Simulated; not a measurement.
# Se8Lu4Cd2, r2SCAN: a self-consistent calculation at fixed positions

Program: an electronic-structure code (development build), plane waves with its own PAW datasets. The cell is a known structure type with other elements put in, at an estimated volume, with no exact symmetry. It was generated, and needn't be a real material.

## Input

Lengths are in Å, energies in eV and positions fractional. Keys for the starting density, mixing and convergence are left out.

```yaml
crystal:
  lattice:
    - [-0.07059642, 5.71457999, 5.63566563]
    - [5.99457978, -0.2357467, 5.80081591]
    - [5.83154392, 5.71669542, -0.07271185]
  atoms:
    - { symbol: Se, position: [0.379278, 0.351543, 0.375988] }
    - { symbol: Se, position: [0.390289, 0.822948, 0.881262] }
    - { symbol: Se, position: [0.39473, 0.398274, 0.832602] }
    - { symbol: Se, position: [0.841191, 0.331416, 0.897888] }
    - { symbol: Se, position: [0.845902, 0.386974, 0.38537] }
    - { symbol: Se, position: [0.824624, 0.893977, 0.896686] }
    - { symbol: Se, position: [0.405035, 0.813905, 0.394711] }
    - { symbol: Se, position: [0.867194, 0.900816, 0.381403] }
    - { symbol: Lu, position: [0.697064, 0.608378, 0.576917] }
    - { symbol: Lu, position: [0.115897, 0.616517, 0.629795] }
    - { symbol: Lu, position: [0.679571, 0.592833, 0.094334] }
    - { symbol: Lu, position: [0.584836, 0.128456, 0.632318] }
    - { symbol: Cd, position: [0.991534, 0.008035, 0.978137] }
    - { symbol: Cd, position: [0.212766, 0.26805, 0.238306] }
kpoints:
  mp_grid: { grid: [3, 3, 3], shift: [0.5, 0.5, 0.5] }
magnetization:
  spin_polarized: false
scf:
  occupations: { method: fermi_dirac }
  lower_state_search: "off"
hamiltonian:
  pseudopotentials: { kind: paw }
  xc: r2scan
basis:
  ecutwfc: 500
```

## Result

- Free energy: -119356.4640 eV per cell, -8525.4617 eV per atom (its zero depends on the PAW datasets)
- Energy extrapolated to zero smearing: -119356.4639 eV per cell
- Valence electrons: 268
- k-points at the start of the run: 14
- Spin: not polarised

Electrons near each atom are the smooth valence density's integral over a sphere (radii in Å: Se 1.40, Lu 1.40, Cd 1.40). The spheres may overlap, only waves up to 11 Å⁻¹ are summed, and the values aren't ionic charges.

| Atom | Electrons |
|---|---|
| Se 1 | 15.12 |
| Se 2 | 15.05 |
| Se 3 | 15.11 |
| Se 4 | 15.28 |
| Se 5 | 15.36 |
| Se 6 | 15.21 |
| Se 7 | 15.06 |
| Se 8 | 15.14 |
| Lu 9 | 22.88 |
| Lu 10 | 22.64 |
| Lu 11 | 22.76 |
| Lu 12 | 22.71 |
| Cd 13 | 18.93 |
| Cd 14 | 18.67 |

Long-wave Fourier components of the smooth valence density, as the integral over the cell of the density times exp(-iG·r), in electrons:

| h k l | d, Å | Re | Im |
|---|---|---|---|
| 0 1 0 | 6.965 | -24.8 | 8.11 |
| 0 0 1 | 6.716 | -15.1 | 16.8 |
| 1 0 0 | 6.704 | -10.6 | 33.1 |
| 1 1 1 | 6.600 | -8.95 | -12.8 |
| 0 1 1 | 5.944 | 6.17 | 1.94 |
| 1 0 1 | 5.827 | 7.68 | -2.14 |
| 1 1 0 | 5.750 | -2.63 | 0.07 |
| 1 -1 0 | 4.245 | 27.7 | -3.13 |
| 0 1 -1 | 4.178 | 33.6 | -6.95 |
| 1 2 1 | 4.163 | 32.7 | -9.91 |
| 1 0 -1 | 4.103 | 27.2 | 12.2 |
| 1 1 2 | 4.082 | 31.6 | 4.62 |
| 2 1 1 | 4.012 | 28.6 | 11.3 |
| 0 2 1 | 3.636 | 43.2 | 39.1 |

This state isn't known to be the ground state.
